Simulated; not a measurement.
# Ag2Sr4, HSE06: a self-consistent calculation at fixed positions

Program: an electronic-structure code (development build), plane waves with its own PAW datasets. The cell is a known structure type with other elements put in, at an estimated volume. It was generated, and needn't be a real material.

## Input

Lengths are in Å, energies in eV and positions fractional. Keys for the starting density, mixing and convergence are left out.

```yaml
crystal:
  lattice:
    - [0.0, 4.16784, 4.16784]
    - [4.16784, 0.0, 4.16784]
    - [4.16784, 4.16784, 0.0]
  atoms:
    - { symbol: Ag, position: [0.0, 0.0, 0.0] }
    - { symbol: Ag, position: [0.25, 0.25, 0.25] }
    - { symbol: Sr, position: [0.625, 0.625, 0.625] }
    - { symbol: Sr, position: [0.125, 0.625, 0.625] }
    - { symbol: Sr, position: [0.625, 0.625, 0.125] }
    - { symbol: Sr, position: [0.625, 0.125, 0.625] }
kpoints:
  mp_grid: { grid: [2, 2, 2], shift: [0, 0, 0] }
magnetization:
  spin_polarized: false
scf:
  occupations: { method: fermi_dirac, width: 0.025 }
hamiltonian:
  pseudopotentials: { kind: paw }
  xc: hse06
basis:
  ecutwfc: 420
```

## Result

The hybrid ran on the mesh above. Its free energy and density were then corrected to a 4×4×4 mesh, by adding the change that a PBE run showed between the two meshes.

- Free energy: -29367.0502 eV per cell, -4894.5084 eV per atom (its zero depends on the PAW datasets)
- Valence electrons: 78
- k-points at the start of the run: 3
- Spin: not polarised

Electrons near each atom are the smooth valence density's integral over a sphere (radii in Å: Ag 1.40, Sr 1.40). The spheres may overlap, only waves up to 11 Å⁻¹ are summed, and the values aren't ionic charges.

| Atom | Electrons |
|---|---|
| Ag 1 | 18.03 |
| Ag 2 | 18.03 |
| Sr 3 | 8.36 |
| Sr 4 | 8.36 |
| Sr 5 | 8.36 |
| Sr 6 | 8.36 |

Long-wave Fourier components of the smooth valence density, as its integral over the cell times exp(-iG·r), in electrons:

| h k l | d, Å | Re | Im |
|---|---|---|---|
| 0 0 1 | 4.813 | 6.22 | -6.22 |
| 0 1 0 | 4.813 | 6.22 | -6.22 |
| 1 0 0 | 4.813 | 6.22 | -6.22 |
| 1 1 1 | 4.813 | 6.22 | 6.22 |
| 0 1 -1 | 2.947 | 25.2 | 0.00 |
| 1 0 -1 | 2.947 | 25.2 | 0.00 |
| 1 1 2 | 2.947 | 25.2 | 0.00 |
| 1 2 1 | 2.947 | 25.2 | 0.00 |
| 1 -1 0 | 2.947 | 25.2 | 0.00 |
| 2 1 1 | 2.947 | 25.2 | 0.00 |
| 0 1 2 | 2.513 | 15.7 | 15.7 |
| 0 2 1 | 2.513 | 15.7 | 15.7 |
| 1 0 2 | 2.513 | 15.7 | 15.7 |
| 1 1 -1 | 2.513 | 15.7 | -15.7 |

This state isn't known to be the ground state.
